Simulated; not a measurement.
# VO2Li, r2SCAN: a self-consistent calculation at fixed positions

Program: an electronic-structure code (development build), plane waves with its own PAW datasets. The cell is strained, with displaced atoms. It was generated, and needn't be a real material.

## Input

Lengths are in Å, energies in eV and positions fractional. Keys for the starting density, mixing and convergence are left out.

```yaml
crystal:
  lattice:
    - [2.814102, -0.050249, -0.058664]
    - [-1.450568, 2.448361, 0.012275]
    - [-1.523376, 0.798685, 4.80129]
  atoms:
    - { symbol: V, position: [0.520006, 0.454645, 0.506116] }
    - { symbol: O, position: [0.200329, 0.753311, 0.725287] }
    - { symbol: O, position: [0.805421, 0.264448, 0.307933] }
    - { symbol: Li, position: [0.983355, 0.873179, 0.024428] }
kpoints:
  mp_grid: { grid: [8, 7, 4], shift: [0.0, 0.0, 0.0] }
magnetization:
  spin_polarized: false
scf:
  occupations: { method: gaussian, width: 0.0227 }
  lower_state_search: "off"
hamiltonian:
  pseudopotentials: { kind: paw }
  xc: r2scan
basis:
  ecutwfc: 500
```

## Result

- Free energy: -4262.4383 eV per cell, -1065.6096 eV per atom (its zero depends on the PAW datasets)
- Energy extrapolated to zero smearing: -4262.4382 eV per cell
- Valence electrons: 28
- k-points at the start of the run: 114
- Spin: not polarised

Electrons near each atom are the smooth valence density's integral over a sphere (radii in Å: V 1.40, O 0.95, Li 1.40). The spheres may overlap, only waves up to 11 Å⁻¹ are summed, and the values aren't ionic charges.

| Atom | Electrons |
|---|---|
| V 1 | 14.38 |
| O 2 | 5.92 |
| O 3 | 5.96 |
| Li 4 | 3.61 |

Long-wave Fourier components of the smooth valence density, as its integral over the cell times exp(-iG·r), in electrons:

| h k l | d, Å | Re | Im |
|---|---|---|---|
| 0 0 1 | 4.774 | -11.0 | 0.35 |
| 1 -1 -1 | 2.446 | -5.47 | 1.68 |
| 0 1 0 | 2.394 | -5.80 | -0.73 |
| 0 0 2 | 2.387 | 2.00 | 0.35 |
| 1 0 0 | 2.344 | -2.74 | 1.00 |
| 1 -1 0 | 2.314 | 0.39 | -4.04 |
| 1 0 -1 | 2.301 | 1.00 | -0.81 |
| 0 1 1 | 2.284 | 0.91 | 3.76 |
| 1 -1 -2 | 2.062 | 13.1 | -1.01 |
| 0 1 -1 | 2.021 | 12.4 | 3.35 |
| 1 0 1 | 1.951 | 11.9 | -1.59 |
| 1 0 -2 | 1.878 | -2.98 | 1.03 |
| 1 -1 1 | 1.844 | -0.85 | 1.02 |
| 0 1 2 | 1.836 | -1.04 | -1.14 |

This state isn't known to be the ground state.
